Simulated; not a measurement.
# SnCoS4Cu2, a composed functional +U: a self-consistent calculation at fixed positions

Program: an electronic-structure code (development build), plane waves with its own PAW datasets. The cell is a slab in vacuum. It was generated, and needn't be a real material.

## Input

Lengths are in Å, energies in eV and positions fractional. Keys for the starting density, mixing and convergence are left out.

```yaml
crystal:
  lattice:
    - [5.421684, 0.0, 0.0]
    - [2.739519, 6.053267, 0.0]
    - [0.0, 0.0, 21.39869787]
  atoms:
    - { symbol: Sn, position: [0.506227, 0.017573, 0.39722043] }
    - { symbol: Co, position: [0.882037, 0.239494, 0.51549998], spin: 3.0 }
    - { symbol: S, position: [0.187771, 0.13312, 0.60277957] }
    - { symbol: S, position: [0.089784, 0.354173, 0.43148277] }
    - { symbol: S, position: [0.808334, 0.938188, 0.47929671] }
    - { symbol: S, position: [0.487966, 0.563348, 0.52860157] }
    - { symbol: Cu, position: [0.202253, 0.621213, 0.44857787], spin: -1.0 }
    - { symbol: Cu, position: [0.568246, 0.833192, 0.55069614], spin: 1.0 }
kpoints:
  mp_grid: { grid: [4, 3, 1], shift: [0.0, 0.5, 0.0] }
magnetization:
  spin_polarized: true
scf:
  occupations: { method: cold, width: 0.2161 }
hamiltonian:
  pseudopotentials: { kind: paw }
  xc:
    exchange: { pbe: { weight: 1.0, kappa: 0.854, mu: 0.1101 } }
    correlation: pbesol
  hubbard:
    projectors: atomic
    sites:
      - { species: Co, l: d, u_eff: 6.94 }
      - { species: Cu, l: d, u_eff: 5.03 }
efield:
  axis: 3
  dipole_correction: true
  amplitude: 0.101
basis:
  ecutwfc: 420
```

## Result

- Free energy: -27713.2723 eV per cell, -3464.1590 eV per atom (its zero depends on the PAW datasets)
- Energy extrapolated to zero smearing: -27713.2866 eV per cell
- Valence electrons: 93
- k-points at the start of the run: 7
- Spin: collinear
- Total spin moment of the cell: about 0.8 μB

Electrons near each atom are the smooth valence density's integral over a sphere (radii in Å: Sn 1.40, Co 1.39, S 1.32, Cu 1.40). The spheres may overlap, only waves up to 11 Å⁻¹ are summed, and the values aren't ionic charges. The spin moments are the program's own, from other spheres that don't overlap.

| Atom | Electrons | Spin moment, μB |
|---|---|---|
| Sn 1 | 12.20 | -0.01 |
| Co 2 | 16.22 | 2.52 |
| S 3 | 5.01 | -0.58 |
| S 4 | 5.37 | -0.09 |
| S 5 | 5.48 | -0.07 |
| S 6 | 5.42 | -0.21 |
| Cu 7 | 18.72 | -0.08 |
| Cu 8 | 18.70 | -0.19 |

Long-wave Fourier components of the smooth valence density, as its integral over the cell times exp(-iG·r), in electrons:

| h k l | d, Å | Re | Im |
|---|---|---|---|
| 0 0 1 | 21.399 | -85.3 | -5.33 |
| 0 0 2 | 10.699 | 65.4 | 7.98 |
| 0 0 3 | 7.133 | -40.1 | -6.63 |
| 0 1 0 | 6.053 | 8.99 | 6.83 |
| 0 1 1 | 5.825 | -6.13 | -5.15 |
| 0 1 -1 | 5.825 | -6.68 | -8.52 |
| 0 0 4 | 5.350 | 17.1 | 1.80 |
| 0 1 2 | 5.269 | -0.21 | 1.84 |
| 0 1 -2 | 5.269 | 0.44 | 10.9 |
| 1 1 0 | 4.957 | -8.50 | -5.85 |
| 1 0 0 | 4.939 | -7.87 | -1.48 |
| 1 1 1 | 4.829 | 17.6 | 7.67 |
| 1 1 -1 | 4.829 | -7.08 | 3.14 |
| 1 0 1 | 4.813 | -0.19 | -0.28 |

This state isn't known to be the ground state.
